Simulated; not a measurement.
# Zr, PBE: a self-consistent calculation at fixed positions

Program: an electronic-structure code (development build), plane waves with its own PAW datasets. The system is an isolated atom, molecule or cluster in a periodic box.

## Input

Lengths are in Å, energies in eV and positions fractional. Keys for the starting density, mixing and convergence are left out.

```yaml
crystal:
  lattice:
    - [8.942737, 0.0, 0.0]
    - [0.0, 7.326954, 0.0]
    - [0.0, 0.0, 7.708427]
  atoms:
    - { symbol: Zr, position: [0.181452, 0.762049, 0.895029] }
kpoints:
  mp_grid: { grid: [1, 1, 1], shift: [0.0, 0.0, 0.0] }
magnetization:
  spin_polarized: false
scf:
  occupations: { method: fermi_dirac }
  lower_state_search: "off"
hamiltonian:
  pseudopotentials: { kind: paw }
  xc: pbe
basis:
  ecutwfc: 420
```

## Result

- Free energy: -4177.2486 eV per cell, -4177.2486 eV per atom (its zero depends on the PAW datasets)
- Energy extrapolated to zero smearing: -4177.0037 eV per cell
- Valence electrons: 12
- k-points at the start of the run: 1
- Spin: not polarised

Electrons near each atom are the smooth valence density's integral over a sphere (radii in Å: Zr 1.40). The spheres may overlap, only waves up to 11 Å⁻¹ are summed, and the values aren't ionic charges.

| Atom | Electrons |
|---|---|
| Zr 1 | 9.66 |

Long-wave Fourier components of the smooth valence density, as its integral over the cell times exp(-iG·r), in electrons:

| h k l | d, Å | Re | Im |
|---|---|---|---|
| 1 0 0 | 8.943 | 4.48 | -9.76 |
| 0 0 1 | 7.708 | 8.16 | 6.33 |
| 0 1 0 | 7.327 | 0.77 | 10.1 |
| 1 0 1 | 5.839 | 8.34 | -4.34 |
| 1 0 -1 | 5.839 | -2.13 | -9.15 |
| 1 1 0 | 5.668 | 8.68 | 3.22 |
| 1 -1 0 | 5.668 | -8.10 | -4.49 |
| 0 1 1 | 5.311 | -4.94 | 7.48 |
| 0 1 -1 | 5.311 | 6.01 | 6.65 |
| 1 1 1 | 4.566 | 4.36 | 7.02 |
| 1 1 -1 | 4.566 | 7.88 | -2.48 |
| 1 -1 1 | 4.566 | -3.26 | -7.60 |
| 1 -1 -1 | 4.566 | -8.17 | 1.26 |
| 2 0 0 | 4.471 | -5.36 | -6.24 |

This state isn't known to be the ground state.
